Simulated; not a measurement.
# TmSb, r2SCAN: a self-consistent calculation at fixed positions

Program: an electronic-structure code (development build), plane waves with its own PAW datasets. The cell is a known structure type with other elements put in, at an estimated volume. It was generated, and needn't be a real material.

## Input

Lengths are in Å, energies in eV and positions fractional. Keys for the starting density, mixing and convergence are left out.

```yaml
crystal:
  lattice:
    - [0.0, 3.049958, 3.049958]
    - [3.049958, 0.0, 3.049958]
    - [3.049958, 3.049958, 0.0]
  atoms:
    - { symbol: Tm, position: [0.0, 0.0, 0.0] }
    - { symbol: Sb, position: [0.5, 0.5, 0.5] }
kpoints:
  mp_grid: { grid: [5, 5, 5], shift: [0.0, 0.0, 0.0] }
magnetization:
  spin_polarized: false
scf:
  occupations: { method: gaussian, width: 0.1489 }
  lower_state_search: "off"
hamiltonian:
  pseudopotentials: { kind: paw }
  xc: r2scan
basis:
  ecutwfc: 500
```

## Result

- Free energy: -19423.1803 eV per cell, -9711.5901 eV per atom (its zero depends on the PAW datasets)
- Energy extrapolated to zero smearing: -19423.1058 eV per cell
- Valence electrons: 38
- k-points at the start of the run: 10
- Spin: not polarised

Electrons near each atom are the smooth valence density's integral over a sphere (radii in Å: Tm 1.40, Sb 1.40). The spheres may overlap, only waves up to 11 Å⁻¹ are summed, and the values aren't ionic charges.

| Atom | Electrons |
|---|---|
| Tm 1 | 20.80 |
| Sb 2 | 13.31 |

Long-wave Fourier components of the smooth valence density, as its integral over the cell times exp(-iG·r), in electrons:

| h k l | d, Å | Re | Im |
|---|---|---|---|
| 0 0 1 | 3.522 | 6.99 | 0.00 |
| 0 1 0 | 3.522 | 6.99 | 0.00 |
| 1 0 0 | 3.522 | 6.99 | 0.00 |
| 1 1 1 | 3.522 | 6.99 | 0.00 |
| 0 1 1 | 3.050 | 24.9 | 0.00 |
| 1 0 1 | 3.050 | 24.9 | 0.00 |
| 1 1 0 | 3.050 | 24.9 | 0.00 |
| 0 1 -1 | 2.157 | 18.8 | 0.00 |
| 1 0 -1 | 2.157 | 18.8 | 0.00 |
| 1 1 2 | 2.157 | 18.8 | 0.00 |
| 1 2 1 | 2.157 | 18.8 | 0.00 |
| 1 -1 0 | 2.157 | 18.8 | 0.00 |
| 2 1 1 | 2.157 | 18.8 | 0.00 |
| 0 1 2 | 1.839 | 5.50 | 0.00 |

A later search on this cell and these settings reached a state 6.9 meV per atom lower, so the state above isn't the ground state.
